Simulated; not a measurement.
# Au2InLu, a composed functional: a self-consistent calculation at fixed positions

Program: an electronic-structure code (development build), plane waves with its own PAW datasets. The cell is a known structure type with other elements put in, at an estimated volume, with no exact symmetry. It was generated, and needn't be a real material.

## Input

Lengths are in Å, energies in eV and positions fractional. Keys for the starting density, mixing and convergence are left out.

```yaml
crystal:
  lattice:
    - [-0.01171481, 3.40269212, 3.41646378]
    - [3.42180125, -0.02521508, 3.42996404]
    - [3.39914109, 3.3935342, -0.0025559]
  atoms:
    - { symbol: Au, position: [0.230572, 0.312179, 0.232023] }
    - { symbol: Au, position: [0.759232, 0.766844, 0.75707] }
    - { symbol: In, position: [0.97413, 0.032747, 0.976177] }
    - { symbol: Lu, position: [0.467981, 0.537673, 0.521879] }
kpoints:
  mp_grid: { grid: [5, 5, 5], shift: [0.0, 0.5, 0.0] }
magnetization:
  spin_polarized: false
scf:
  occupations: { method: fermi_dirac }
  lower_state_search: "off"
hamiltonian:
  pseudopotentials: { kind: paw }
  xc: { exchange: { pbe: 0.53, rpbe: 0.47 }, correlation: pbe }
basis:
  ecutwfc: 420
```

## Result

- Free energy: -46654.3037 eV per cell, -11663.5759 eV per atom (its zero depends on the PAW datasets)
- Energy extrapolated to zero smearing: -46654.2763 eV per cell
- Valence electrons: 76
- k-points at the start of the run: 63
- Spin: not polarised

Electrons near each atom are the smooth valence density's integral over a sphere (radii in Å: Au 1.40, In 1.40, Lu 1.40). The spheres may overlap, only waves up to 11 Å⁻¹ are summed, and the values aren't ionic charges.

| Atom | Electrons |
|---|---|
| Au 1 | 17.94 |
| Au 2 | 17.95 |
| In 3 | 11.53 |
| Lu 4 | 22.94 |

Long-wave Fourier components of the smooth valence density, as its integral over the cell times exp(-iG·r), in electrons:

| h k l | d, Å | Re | Im |
|---|---|---|---|
| 0 1 0 | 3.969 | -14.0 | 3.72 |
| 1 0 0 | 3.949 | -7.56 | -2.36 |
| 0 0 1 | 3.934 | -8.07 | 4.16 |
| 1 1 1 | 3.930 | -10.9 | 4.49 |
| 1 1 0 | 3.425 | 1.40 | 4.59 |
| 0 1 1 | 3.416 | 0.12 | -1.71 |
| 1 0 1 | 3.411 | 0.76 | 2.05 |
| 1 -1 0 | 2.426 | 36.6 | 13.5 |
| 1 2 1 | 2.422 | 36.5 | -14.2 |
| 0 1 -1 | 2.422 | 37.9 | -8.65 |
| 1 0 -1 | 2.415 | 38.5 | 4.93 |
| 2 1 1 | 2.411 | 38.8 | -0.74 |
| 1 1 2 | 2.402 | 38.0 | -5.68 |
| 1 2 0 | 2.070 | -5.15 | 0.97 |

This state isn't known to be the ground state.
